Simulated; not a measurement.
# Pr4Ge4Ni2, a composed functional: a self-consistent calculation at fixed positions

Program: an electronic-structure code (development build), plane waves with its own PAW datasets. The cell is a known structure type with other elements put in, then strained and with its atoms displaced. It was generated, and needn't be a real material.

## Input

Lengths are in Å, energies in eV and positions fractional. Keys for the starting density, mixing and convergence are left out.

```yaml
crystal:
  lattice:
    - [7.309394, 0.102159, -0.111251]
    - [0.102159, 7.111886, 0.091382]
    - [-0.065524, 0.053822, 4.289564]
  atoms:
    - { symbol: Pr, position: [0.165857, 0.72869, 0.486224] }
    - { symbol: Pr, position: [0.339736, 0.200322, 0.493711] }
    - { symbol: Pr, position: [0.843774, 0.310976, 0.504755] }
    - { symbol: Pr, position: [0.680358, 0.802636, 0.480448] }
    - { symbol: Ge, position: [0.397, 0.894223, 0.977331] }
    - { symbol: Ge, position: [0.091914, 0.397508, 0.119705] }
    - { symbol: Ge, position: [0.584919, 0.113441, 0.002604] }
    - { symbol: Ge, position: [0.900997, 0.630084, 0.04281] }
    - { symbol: Ni, position: [0.005938, 0.026149, 0.989529] }
    - { symbol: Ni, position: [0.503708, 0.469825, 0.977656] }
kpoints:
  mp_grid: { grid: [3, 3, 4], shift: [0.0, 0.5, 0.0] }
magnetization:
  spin_polarized: false
scf:
  occupations: { method: fermi_dirac }
  lower_state_search: "off"
hamiltonian:
  pseudopotentials: { kind: paw }
  xc: { exchange: { pbe: 0.76, rpw86: 0.24 }, correlation: pbe }
basis:
  ecutwfc: 420
```

## Result

- Free energy: -56697.2322 eV per cell, -5669.7232 eV per atom (its zero depends on the PAW datasets)
- Energy extrapolated to zero smearing: -56696.3745 eV per cell
- Valence electrons: 144
- k-points at the start of the run: 19
- Spin: not polarised

Electrons near each atom are the smooth valence density's integral over a sphere (radii in Å: Pr 1.40, Ge 1.40, Ni 1.38). The spheres may overlap, only waves up to 11 Å⁻¹ are summed, and the values aren't ionic charges.

| Atom | Electrons |
|---|---|
| Pr 1 | 10.47 |
| Pr 2 | 10.53 |
| Pr 3 | 10.52 |
| Pr 4 | 10.48 |
| Ge 5 | 13.39 |
| Ge 6 | 13.48 |
| Ge 7 | 13.45 |
| Ge 8 | 13.40 |
| Ni 9 | 17.23 |
| Ni 10 | 17.25 |

Long-wave Fourier components of the smooth valence density, as its integral over the cell times exp(-iG·r), in electrons:

| h k l | d, Å | Re | Im |
|---|---|---|---|
| 1 0 0 | 7.304 | 1.00 | -0.68 |
| 0 1 0 | 7.108 | 2.22 | -4.19 |
| 1 1 0 | 5.169 | -4.92 | 0.12 |
| 1 -1 0 | 5.022 | -2.86 | -6.32 |
| 0 0 1 | 4.287 | 40.2 | -8.15 |
| 1 0 -1 | 3.748 | -1.93 | 10.9 |
| 0 1 1 | 3.714 | 0.96 | 4.42 |
| 2 0 0 | 3.652 | 31.7 | 0.89 |
| 1 0 1 | 3.648 | -4.90 | -9.97 |
| 0 1 -1 | 3.629 | 3.93 | -10.6 |
| 0 2 0 | 3.554 | 11.1 | 3.27 |
| 1 -1 -1 | 3.326 | 3.05 | -7.94 |
| 1 1 -1 | 3.305 | 6.79 | -11.7 |
| 1 1 1 | 3.295 | 10.7 | 14.2 |

This state isn't known to be the ground state.
